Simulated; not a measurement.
# Re2Cu2O8, PBE +U: a self-consistent calculation at fixed positions

Program: an electronic-structure code (development build), plane waves with its own PAW datasets. The cell is a known structure type with other elements put in, then strained and with its atoms displaced. It was generated, and needn't be a real material.

## Input

Lengths are in Å, energies in eV and positions fractional. Keys for the starting density, mixing and convergence are left out.

```yaml
crystal:
  lattice:
    - [4.785831, -0.000733, 0.00396]
    - [-0.000859, 5.634382, 0.002247]
    - [-0.239791, 0.002062, 5.069399]
  atoms:
    - { symbol: Re, position: [0.000115, 0.170939, 0.252697] }
    - { symbol: Re, position: [0.990503, 0.83462, 0.746364] }
    - { symbol: Cu, position: [0.515574, 0.678375, 0.243685] }
    - { symbol: Cu, position: [0.5029, 0.318707, 0.756151] }
    - { symbol: O, position: [0.214585, 0.110381, 0.952601] }
    - { symbol: O, position: [0.795639, 0.101246, 0.566389] }
    - { symbol: O, position: [0.782753, 0.89132, 0.067686] }
    - { symbol: O, position: [0.214547, 0.895727, 0.441568] }
    - { symbol: O, position: [0.256394, 0.369216, 0.382326] }
    - { symbol: O, position: [0.740471, 0.365827, 0.107638] }
    - { symbol: O, position: [0.734764, 0.630212, 0.629381] }
    - { symbol: O, position: [0.264722, 0.627954, 0.890793] }
kpoints:
  mp_grid: { grid: [4, 3, 4], shift: [0.5, 0.0, 0.0] }
magnetization:
  spin_polarized: true
scf:
  occupations: { method: cold, width: 0.0603 }
hamiltonian:
  pseudopotentials: { kind: paw }
  xc: pbe
  hubbard:
    projectors: all-electron-ortho-atomic
    sites: [{ species: Cu, l: d, u_eff: 2.45 }]
basis:
  ecutwfc: 420
```

## Result

- Free energy: -39520.2339 eV per cell, -3293.3528 eV per atom (its zero depends on the PAW datasets)
- Energy extrapolated to zero smearing: -39520.2339 eV per cell
- Valence electrons: 116
- k-points at the start of the run: 24
- Spin: collinear, with every site's spin moment under 0.01 μB

Electrons near each atom are the smooth valence density's integral over a sphere (radii in Å: Re 1.40, Cu 1.40, O 0.95). The spheres may overlap, only waves up to 11 Å⁻¹ are summed, and the values aren't ionic charges.

| Atom | Electrons |
|---|---|
| Re 1 | 14.86 |
| Re 2 | 14.62 |
| Cu 3 | 18.49 |
| Cu 4 | 18.47 |
| O 5 | 5.73 |
| O 6 | 5.77 |
| O 7 | 5.72 |
| O 8 | 5.72 |
| O 9 | 5.71 |
| O 10 | 5.72 |
| O 11 | 5.72 |
| O 12 | 5.63 |

Long-wave Fourier components of the smooth valence density, as its integral over the cell times exp(-iG·r), in electrons:

| h k l | d, Å | Re | Im |
|---|---|---|---|
| 0 1 0 | 5.634 | -0.58 | -0.43 |
| 0 0 1 | 5.070 | 1.72 | -0.07 |
| 1 0 0 | 4.781 | -7.70 | 2.49 |
| 0 1 1 | 3.770 | 5.23 | -0.30 |
| 0 1 -1 | 3.767 | -7.87 | -0.25 |
| 1 -1 0 | 3.646 | 29.0 | 0.19 |
| 1 1 0 | 3.645 | 25.1 | -0.84 |
| 1 0 -1 | 3.562 | -1.79 | 0.66 |
| 1 0 1 | 3.400 | -2.19 | 0.00 |
| 1 -1 -1 | 3.012 | -37.6 | 0.85 |
| 1 1 -1 | 3.010 | 38.9 | -1.71 |
| 1 1 1 | 2.912 | -38.5 | 1.47 |
| 1 -1 1 | 2.911 | 37.6 | -1.21 |
| 0 2 0 | 2.817 | -23.0 | -0.05 |

This state isn't known to be the ground state.
